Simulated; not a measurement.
# Fe2C2O6, PBE +U: a self-consistent calculation at fixed positions

Program: an electronic-structure code (development build), plane waves with its own PAW datasets. The cell matches entry 9015828 of the Crystallography Open Database, at 1.008 times its volume per atom.

## Input

Lengths are in Å, energies in eV and positions fractional. Keys for the starting density, mixing and convergence are left out.

```yaml
crystal:
  lattice:
    - [2.26538383, 1.30791569, 4.4983463]
    - [-2.26538383, 1.30791569, 4.4983463]
    - [0.0, -2.61584142, 4.4983463]
  atoms:
    - { symbol: Fe, position: [0.0, 0.0, 0.0], spin: 4.0 }
    - { symbol: Fe, position: [0.5, 0.5, 0.5], spin: -4.0 }
    - { symbol: C, position: [0.25, 0.25, 0.25] }
    - { symbol: C, position: [0.75, 0.75, 0.75] }
    - { symbol: O, position: [0.528, 0.972, 0.25] }
    - { symbol: O, position: [0.25, 0.528, 0.972] }
    - { symbol: O, position: [0.972, 0.25, 0.528] }
    - { symbol: O, position: [0.472, 0.028, 0.75] }
    - { symbol: O, position: [0.75, 0.472, 0.028] }
    - { symbol: O, position: [0.028, 0.75, 0.472] }
kpoints:
  mp_grid: { grid: [5, 5, 5], shift: [0.0, 0.0, 0.0] }
magnetization:
  spin_polarized: true
scf:
  occupations: { method: gaussian, width: 0.0116 }
hamiltonian:
  pseudopotentials: { kind: paw }
  xc: pbe
  hubbard: { projectors: atomic, sites: [{ species: Fe, l: d, u_eff: 4.6 }] }
basis:
  ecutwfc: 420
```

## Result

- Free energy: -12859.8108 eV per cell, -1285.9811 eV per atom (its zero depends on the PAW datasets)
- Energy extrapolated to zero smearing: -12859.8108 eV per cell
- Valence electrons: 76
- k-points at the start of the run: 63 (the crystal's symmetry wasn't imposed)
- Spin: collinear
- Total spin moment of the cell: about 0.0 μB

Electrons near each atom are the smooth valence density's integral over a sphere (radii in Å: Fe 1.40, C 1.06, O 0.95). The spheres may overlap, only waves up to 11 Å⁻¹ are summed, and the values aren't ionic charges. The spin moments are the program's own, from other spheres that don't overlap.

| Atom | Electrons | Spin moment, μB |
|---|---|---|
| Fe 1 | 16.09 | 3.32 |
| Fe 2 | 16.09 | -3.32 |
| C 3 | 6.33 | 0.00 |
| C 4 | 6.33 | 0.00 |
| O 5 | 6.11 | 0.00 |
| O 6 | 6.11 | 0.00 |
| O 7 | 6.11 | 0.00 |
| O 8 | 6.11 | 0.00 |
| O 9 | 6.11 | 0.00 |
| O 10 | 6.11 | 0.00 |

Long-wave Fourier components of the smooth valence density, as its integral over the cell times exp(-iG·r), in electrons:

| h k l | d, Å | Re | Im |
|---|---|---|---|
| 0 1 0 | 3.768 | -0.03 | 0.00 |
| 1 0 0 | 3.768 | 0.03 | 0.00 |
| 0 1 1 | 3.392 | 13.4 | 0.00 |
| 1 0 1 | 3.392 | 13.4 | 0.00 |
| 1 1 0 | 3.392 | 13.3 | 0.00 |
| 1 1 2 | 2.558 | 29.2 | 0.00 |
| 1 2 1 | 2.558 | 29.2 | 0.00 |
| 2 1 1 | 2.558 | 29.2 | 0.00 |
| 1 -1 0 | 2.265 | 12.4 | 0.00 |
| 0 1 -1 | 2.265 | 12.3 | 0.00 |
| 1 0 -1 | 2.265 | 12.3 | 0.00 |
| 2 2 2 | 2.249 | -5.10 | 0.00 |
| 1 2 2 | 2.224 | -0.20 | 0.00 |
| 2 1 2 | 2.224 | 0.20 | 0.00 |

This state isn't known to be the ground state.
